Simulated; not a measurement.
# N2CPSeSH3, r2SCAN: a self-consistent calculation at fixed positions

Program: an electronic-structure code (development build), plane waves with its own PAW datasets. The system is an isolated atom, molecule or cluster in a periodic box.

## Input

Lengths are in Å, energies in eV and positions fractional. Keys for the starting density, mixing and convergence are left out.

```yaml
crystal:
  lattice:
    - [14.181706, 0.0, 0.0]
    - [0.0, 13.906482, 0.0]
    - [0.0, 0.0, 15.462646]
  atoms:
    - { symbol: "N", position: [0.578004939, 0.476028782, 0.497853089] }
    - { symbol: C, position: [0.508169078, 0.488478745, 0.439690352] }
    - { symbol: "N", position: [0.413170631, 0.491548025, 0.470250492] }
    - { symbol: P, position: [0.394379254, 0.475246073, 0.582798159] }
    - { symbol: Se, position: [0.484247008, 0.597815556, 0.638291479] }
    - { symbol: S, position: [0.605620746, 0.580766241, 0.540900652] }
    - { symbol: H, position: [0.566247247, 0.432617234, 0.538386997] }
    - { symbol: H, position: [0.508231992, 0.501224427, 0.361708521] }
    - { symbol: H, position: [0.456833799, 0.402184444, 0.603792273] }
kpoints:
  mp_grid: { grid: [1, 1, 1], shift: [0.0, 0.0, 0.0] }
magnetization:
  spin_polarized: false
scf:
  occupations: { method: fixed }
  lower_state_search: "off"
hamiltonian:
  pseudopotentials: { kind: paw }
  xc: r2scan
basis:
  ecutwfc: 500
```

## Result

- Free energy: -8208.7244 eV per cell, -912.0805 eV per atom (its zero depends on the PAW datasets)
- Valence electrons: 44
- k-points at the start of the run: 1
- Spin: not polarised

Electrons near each atom are the smooth valence density's integral over a sphere (radii in Å: N 1.02, C 1.06, P 1.39, Se 1.40, S 1.32, H 0.66). The spheres may overlap, only waves up to 11 Å⁻¹ are summed, and the values aren't ionic charges.

| Atom | Electrons |
|---|---|
| N 1 | 5.79 |
| C 2 | 4.59 |
| N 3 | 5.05 |
| P 4 | 5.10 |
| Se 5 | 15.05 |
| S 6 | 5.73 |
| H 7 | 1.25 |
| H 8 | 0.72 |
| H 9 | 0.79 |

Long-wave Fourier components of the smooth valence density, as its integral over the cell times exp(-iG·r), in electrons:

| h k l | d, Å | Re | Im |
|---|---|---|---|
| 0 0 1 | 15.463 | -35.7 | 13.5 |
| 1 0 0 | 14.182 | -39.0 | -0.91 |
| 0 1 0 | 13.906 | -38.8 | 8.96 |
| 1 0 1 | 10.451 | 32.6 | -12.4 |
| 1 0 -1 | 10.451 | 29.9 | 12.4 |
| 0 1 1 | 10.340 | 25.0 | -16.5 |
| 0 1 -1 | 10.340 | 38.7 | 4.91 |
| 1 1 0 | 9.929 | 33.3 | -7.49 |
| 1 -1 0 | 9.929 | 35.3 | 9.44 |
| 1 1 1 | 8.355 | -21.3 | 14.9 |
| 1 1 -1 | 8.355 | -32.2 | -4.61 |
| 1 -1 1 | 8.355 | -36.7 | 4.16 |
| 1 -1 -1 | 8.355 | -21.1 | -15.3 |
| 0 0 2 | 7.731 | 16.9 | -16.9 |

This state isn't known to be the ground state.
